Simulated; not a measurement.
# H2Al2Sr, a composed functional: a self-consistent calculation at fixed positions

Program: an electronic-structure code (development build), plane waves with its own PAW datasets. The cell is strained, with displaced atoms. It was generated, and needn't be a real material.

## Input

Lengths are in Å, energies in eV and positions fractional. Keys for the starting density, mixing and convergence are left out.

```yaml
crystal:
  lattice:
    - [2.285795, 3.938675, -0.007164]
    - [-2.279761, 3.935191, 0.002775]
    - [-0.01037, -0.002644, 4.754372]
  atoms:
    - { symbol: H, position: [0.273531, 0.337002, 0.117591] }
    - { symbol: H, position: [0.653502, 0.716136, 0.889869] }
    - { symbol: Al, position: [0.319383, 0.337029, 0.439973] }
    - { symbol: Al, position: [0.615669, 0.685491, 0.548794] }
    - { symbol: Sr, position: [0.005286, 0.92174, 0.998245] }
kpoints:
  mp_grid: { grid: [5, 5, 4], shift: [0.0, 0.0, 0.5] }
magnetization:
  spin_polarized: false
scf:
  occupations: { method: fermi_dirac }
  lower_state_search: "off"
hamiltonian:
  pseudopotentials: { kind: paw }
  xc: { exchange: rpbe, correlation: lyp }
basis:
  ecutwfc: 420
```

## Result

- Free energy: -4665.4695 eV per cell, -933.0939 eV per atom (its zero depends on the PAW datasets)
- Energy extrapolated to zero smearing: -4665.4637 eV per cell
- Valence electrons: 18
- k-points at the start of the run: 50
- Spin: not polarised

Electrons near each atom are the smooth valence density's integral over a sphere (radii in Å: H 0.66, Al 1.40, Sr 1.40). The spheres may overlap, only waves up to 11 Å⁻¹ are summed, and the values aren't ionic charges.

| Atom | Electrons |
|---|---|
| H 1 | 0.75 |
| H 2 | 0.73 |
| Al 3 | 2.34 |
| Al 4 | 2.25 |
| Sr 5 | 8.04 |

Long-wave Fourier components of the smooth valence density, as its integral over the cell times exp(-iG·r), in electrons:

| h k l | d, Å | Re | Im |
|---|---|---|---|
| 0 0 1 | 4.754 | 5.08 | -0.07 |
| 1 0 0 | 3.952 | 4.03 | -0.66 |
| 0 1 0 | 3.947 | 3.59 | 3.09 |
| 1 1 0 | 3.937 | 3.06 | 2.49 |
| 1 0 -1 | 3.046 | 6.14 | 0.08 |
| 0 1 1 | 3.042 | 2.90 | 2.53 |
| 1 1 -1 | 3.034 | 2.78 | 1.90 |
| 1 0 1 | 3.033 | 3.66 | -0.30 |
| 0 1 -1 | 3.032 | 5.46 | 2.00 |
| 1 1 1 | 3.031 | 4.81 | 2.23 |
| 0 0 2 | 2.377 | 3.80 | 0.08 |
| 1 -1 0 | 2.283 | 3.75 | -1.06 |
| 2 1 0 | 2.277 | 3.80 | 1.55 |
| 1 2 0 | 2.274 | 2.76 | 2.34 |

This state isn't known to be the ground state.
